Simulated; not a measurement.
# Mg2Sb2Ba, PBEsol: a self-consistent calculation at fixed positions

Program: an electronic-structure code (development build), plane waves with its own PAW datasets. The cell matches entry 7221202 of the Crystallography Open Database, at 0.994 times its volume per atom.

## Input

Lengths are in Å, energies in eV and positions fractional. Keys for the starting density, mixing and convergence are left out.

```yaml
crystal:
  lattice:
    - [2.380051, 4.122368, 0.0]
    - [-2.380051, 4.122368, 0.0]
    - [0.0, 0.0, 8.083193]
  atoms:
    - { symbol: Mg, position: [0.3333, 0.3334, 0.6247] }
    - { symbol: Mg, position: [0.6667, 0.6666, 0.3753] }
    - { symbol: Sb, position: [0.3333, 0.3334, 0.268] }
    - { symbol: Sb, position: [0.6667, 0.6666, 0.732] }
    - { symbol: Ba, position: [0.0, 0.0, 0.0] }
kpoints:
  mp_grid: { grid: [5, 5, 3], shift: [0.0, 0.0, 0.5] }
magnetization:
  spin_polarized: false
scf:
  occupations: { method: fermi_dirac }
  lower_state_search: "off"
hamiltonian:
  pseudopotentials: { kind: paw }
  xc: pbesol
basis:
  ecutwfc: 420
```

## Result

- Free energy: -22506.8062 eV per cell, -4501.3612 eV per atom (its zero depends on the PAW datasets)
- Energy extrapolated to zero smearing: -22506.8053 eV per cell
- Valence electrons: 60
- k-points at the start of the run: 24
- Spin: not polarised

Electrons near each atom are the smooth valence density's integral over a sphere (radii in Å: Mg 1.40, Sb 1.40, Ba 1.40). The spheres may overlap, only waves up to 11 Å⁻¹ are summed, and the values aren't ionic charges.

| Atom | Electrons |
|---|---|
| Mg 1 | 8.87 |
| Mg 2 | 8.87 |
| Sb 3 | 13.26 |
| Sb 4 | 13.26 |
| Ba 5 | 7.34 |

Long-wave Fourier components of the smooth valence density, as its integral over the cell times exp(-iG·r), in electrons:

| h k l | d, Å | Re | Im |
|---|---|---|---|
| 0 0 1 | 8.083 | -7.99 | 0.00 |
| 0 1 0 | 4.122 | -13.8 | 0.00 |
| 1 1 0 | 4.122 | -13.8 | 0.00 |
| 1 0 0 | 4.122 | -13.8 | 0.00 |
| 0 0 2 | 4.042 | -16.2 | 0.00 |
| 0 1 1 | 3.672 | 2.71 | 0.00 |
| 0 1 -1 | 3.672 | 19.8 | 0.00 |
| 1 0 1 | 3.672 | 2.70 | 0.00 |
| 1 0 -1 | 3.672 | 19.8 | 0.00 |
| 1 1 1 | 3.672 | 19.8 | 0.00 |
| 1 1 -1 | 3.672 | 2.70 | 0.00 |
| 0 1 2 | 2.886 | 2.84 | 0.00 |
| 0 1 -2 | 2.886 | 20.2 | 0.00 |
| 1 0 2 | 2.886 | 2.83 | 0.00 |

This state isn't known to be the ground state.
